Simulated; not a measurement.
# Ag3Ge3Sm3, a composed functional +U: a self-consistent calculation at fixed positions

Program: an electronic-structure code (development build), plane waves with its own PAW datasets. The cell is a known structure type with other elements put in, at an estimated volume. It was generated, and needn't be a real material.

## Input

Lengths are in Å, energies in eV and positions fractional. Keys for the starting density, mixing and convergence are left out.

```yaml
crystal:
  lattice:
    - [3.662645, 6.343884, 0.0]
    - [-3.662645, 6.343884, 0.0]
    - [0.0, 0.0, 4.320064]
  atoms:
    - { symbol: Ag, position: [0.2498, 0.7502, 0.5] }
    - { symbol: Ag, position: [0.7502, 0.0, 0.5] }
    - { symbol: Ag, position: [0.0, 0.2498, 0.5] }
    - { symbol: Ge, position: [0.0, 0.0, 0.0] }
    - { symbol: Ge, position: [0.3333, 0.3334, 0.5] }
    - { symbol: Ge, position: [0.6667, 0.6666, 0.5] }
    - { symbol: Sm, position: [0.5825, 0.4175, 0.0] }
    - { symbol: Sm, position: [0.4175, 0.0, 0.0] }
    - { symbol: Sm, position: [0.0, 0.5825, 0.0] }
kpoints:
  mp_grid: { grid: [3, 3, 4], shift: [0.0, 0.0, 0.5] }
magnetization:
  spin_polarized: false
scf:
  occupations: { method: fermi_dirac, width: 0.0684 }
hamiltonian:
  pseudopotentials: { kind: paw }
  xc:
    exchange: { pbe: { weight: 1.0, kappa: 0.888, mu: 0.1409 } }
    correlation: lda
  hubbard:
    projectors: all-electron-ortho-atomic
    sites: [{ species: Sm, l: f, u_eff: 5.91 }]
basis:
  ecutwfc: 420
```

## Result

- Free energy: -60286.8489 eV per cell, -6698.5388 eV per atom (its zero depends on the PAW datasets)
- Energy extrapolated to zero smearing: -60286.8000 eV per cell
- Valence electrons: 147
- k-points at the start of the run: 18 (the crystal's symmetry wasn't imposed)
- Spin: not polarised

Electrons near each atom are the smooth valence density's integral over a sphere (radii in Å: Ag 1.40, Ge 1.40, Sm 1.40). The spheres may overlap, only waves up to 11 Å⁻¹ are summed, and the values aren't ionic charges.

| Atom | Electrons |
|---|---|
| Ag 1 | 18.06 |
| Ag 2 | 18.06 |
| Ag 3 | 18.06 |
| Ge 4 | 12.94 |
| Ge 5 | 13.03 |
| Ge 6 | 13.03 |
| Sm 7 | 13.85 |
| Sm 8 | 13.85 |
| Sm 9 | 13.85 |

Eigenvalues of the Hubbard occupation matrices (for one spin):

- Sm 7 4f: 0.00 0.00 0.00 0.00 0.96 0.97 0.98
- Sm 8 4f: 0.00 0.00 0.00 0.00 0.96 0.97 0.98
- Sm 9 4f: 0.00 0.00 0.00 0.00 0.96 0.97 0.98

Long-wave Fourier components of the smooth valence density, as its integral over the cell times exp(-iG·r), in electrons:

| h k l | d, Å | Re | Im |
|---|---|---|---|
| 0 1 0 | 6.344 | 7.16 | 0.00 |
| 1 0 0 | 6.344 | 7.17 | 0.00 |
| 1 1 0 | 6.344 | 7.17 | 0.00 |
| 0 0 1 | 4.320 | -23.1 | 0.00 |
| 1 -1 0 | 3.663 | 5.41 | 9.40 |
| 1 2 0 | 3.663 | 5.41 | 9.40 |
| 2 1 0 | 3.663 | 5.41 | -9.40 |
| 0 1 1 | 3.571 | -0.36 | 0.00 |
| 0 1 -1 | 3.571 | -0.36 | 0.00 |
| 1 0 1 | 3.571 | -0.37 | 0.00 |
| 1 0 -1 | 3.571 | -0.37 | 0.00 |
| 1 1 1 | 3.571 | -0.37 | 0.00 |
| 1 1 -1 | 3.571 | -0.37 | 0.00 |
| 0 2 0 | 3.172 | 5.40 | 0.00 |

This state isn't known to be the ground state.
